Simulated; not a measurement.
# K2TeBr6, r2SCAN +U: a self-consistent calculation at fixed positions

Program: an electronic-structure code (development build), plane waves with its own PAW datasets. The cell is strained, with displaced atoms. It was generated, and needn't be a real material.

## Input

Lengths are in Å, energies in eV and positions fractional. Keys for the starting density, mixing and convergence are left out.

```yaml
crystal:
  lattice:
    - [-0.030365, 5.487546, 5.432075]
    - [5.442511, 0.043873, 5.357837]
    - [5.476347, 5.447143, 0.010037]
  atoms:
    - { symbol: K, position: [0.26729, 0.218586, 0.275297] }
    - { symbol: K, position: [0.760153, 0.737351, 0.751523] }
    - { symbol: Te, position: [0.984055, 0.003939, 0.00859] }
    - { symbol: Br, position: [0.746978, 0.244187, 0.247063] }
    - { symbol: Br, position: [0.260299, 0.722936, 0.274371] }
    - { symbol: Br, position: [0.274993, 0.766457, 0.737168] }
    - { symbol: Br, position: [0.734078, 0.252633, 0.760891] }
    - { symbol: Br, position: [0.255979, 0.253687, 0.735787] }
    - { symbol: Br, position: [0.778699, 0.757355, 0.227672] }
kpoints:
  mp_grid: { grid: [3, 3, 3], shift: [0.0, 0.5, 0.5] }
magnetization:
  spin_polarized: false
scf:
  occupations: { method: fermi_dirac }
  lower_state_search: "off"
hamiltonian:
  pseudopotentials: { kind: paw }
  xc: r2scan
  hubbard:
    projectors: all-electron-ortho-atomic
    sites: [{ species: Te, l: p, u_eff: 2.49 }]
basis:
  ecutwfc: 500
```

## Result

- Free energy: -26844.8024 eV per cell, -2982.7558 eV per atom (its zero depends on the PAW datasets)
- Energy extrapolated to zero smearing: -26844.8023 eV per cell
- Valence electrons: 76
- k-points at the start of the run: 14
- Spin: not polarised

Electrons near each atom are the smooth valence density's integral over a sphere (radii in Å: K 1.40, Te 1.40, Br 1.40). The spheres may overlap, only waves up to 11 Å⁻¹ are summed, and the values aren't ionic charges.

| Atom | Electrons |
|---|---|
| K 1 | 7.77 |
| K 2 | 7.77 |
| Te 3 | 13.85 |
| Br 4 | 6.08 |
| Br 5 | 6.02 |
| Br 6 | 6.06 |
| Br 7 | 6.04 |
| Br 8 | 6.07 |
| Br 9 | 6.16 |

Eigenvalues of the Hubbard occupation matrices (for one spin):

- Te 3 5p: 0.46 0.47 0.49

Long-wave Fourier components of the smooth valence density, as its integral over the cell times exp(-iG·r), in electrons:

| h k l | d, Å | Re | Im |
|---|---|---|---|
| 1 0 0 | 6.333 | 12.1 | 1.05 |
| 1 1 1 | 6.286 | 16.0 | 0.04 |
| 0 0 1 | 6.270 | 11.9 | -0.43 |
| 0 1 0 | 6.218 | 14.3 | -0.32 |
| 0 1 1 | 5.474 | 9.50 | -1.49 |
| 1 0 1 | 5.445 | 9.83 | 3.89 |
| 1 1 0 | 5.389 | 9.40 | 1.68 |
| 1 0 -1 | 3.863 | 14.8 | 5.54 |
| 1 1 2 | 3.862 | 14.6 | 0.02 |
| 2 1 1 | 3.860 | 14.4 | 0.04 |
| 1 -1 0 | 3.859 | 14.3 | -1.13 |
| 1 2 1 | 3.818 | 14.8 | 2.94 |
| 0 1 -1 | 3.801 | 14.4 | 1.99 |
| 1 -1 -1 | 3.310 | 9.88 | 1.56 |

This state isn't known to be the ground state.
